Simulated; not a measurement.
# ZnFeSb, a composed functional: a self-consistent calculation at fixed positions

Program: an electronic-structure code (development build), plane waves with its own PAW datasets. The cell is strained, with displaced atoms. It was generated, and needn't be a real material.

## Input

Lengths are in Å, energies in eV and positions fractional. Keys for the starting density, mixing and convergence are left out.

```yaml
crystal:
  lattice:
    - [-0.003158, 2.655145, 2.650268]
    - [2.685924, -0.031679, 2.678789]
    - [2.688047, 2.68579, -0.033803]
  atoms:
    - { symbol: Zn, position: [0.765433, 0.711413, 0.795979] }
    - { symbol: Fe, position: [0.260718, 0.268767, 0.275895], spin: 4.0 }
    - { symbol: Sb, position: [0.961151, 0.026181, 0.00023] }
kpoints:
  mp_grid: { grid: [6, 6, 6], shift: [0, 0, 0] }
magnetization:
  spin_polarized: true
scf:
  occupations: { method: gaussian, width: 0.0866 }
hamiltonian:
  pseudopotentials: { kind: paw }
  xc:
    exchange: pbe
    correlation: pbe
    exx: { coeff: 0.351, omega: 0.282 }
basis:
  ecutwfc: 420
```

## Result

- Free energy: -14281.8028 eV per cell, -4760.6009 eV per atom (its zero depends on the PAW datasets)
- Energy extrapolated to zero smearing: -14281.8020 eV per cell
- Valence electrons: 43
- k-points at the start of the run: 112
- Spin: collinear
- Total spin moment of the cell: about 1.9 μB

Electrons near each atom are the smooth valence density's integral over a sphere (radii in Å: Zn 1.40, Fe 1.40, Sb 1.40). The spheres may overlap, only waves up to 11 Å⁻¹ are summed, and the values aren't ionic charges. The spin moments are the program's own, from other spheres that don't overlap.

| Atom | Electrons | Spin moment, μB |
|---|---|---|
| Zn 1 | 12.52 | -0.01 |
| Fe 2 | 16.73 | 1.82 |
| Sb 3 | 14.39 | -0.01 |

Long-wave Fourier components of the smooth valence density, as its integral over the cell times exp(-iG·r), in electrons:

| h k l | d, Å | Re | Im |
|---|---|---|---|
| 0 0 1 | 3.126 | 9.73 | -3.40 |
| 0 1 0 | 3.123 | 5.55 | -4.88 |
| 1 0 0 | 3.079 | 8.82 | -0.96 |
| 1 1 1 | 3.074 | 11.9 | 3.29 |
| 0 1 1 | 2.689 | -10.3 | 2.03 |
| 1 0 1 | 2.686 | -9.98 | 7.46 |
| 1 1 0 | 2.681 | -10.4 | 1.51 |
| 0 1 -1 | 1.920 | 18.9 | 2.59 |
| 1 -1 0 | 1.901 | 18.8 | 0.53 |
| 1 0 -1 | 1.900 | 19.3 | 3.25 |
| 1 1 2 | 1.900 | 18.1 | -6.11 |
| 1 2 1 | 1.897 | 18.7 | -3.51 |
| 2 1 1 | 1.876 | 18.3 | -2.95 |
| 1 0 2 | 1.630 | 3.53 | 3.18 |

A later search on this cell and these settings reached a state 15 meV per atom lower, so the state above isn't the ground state.
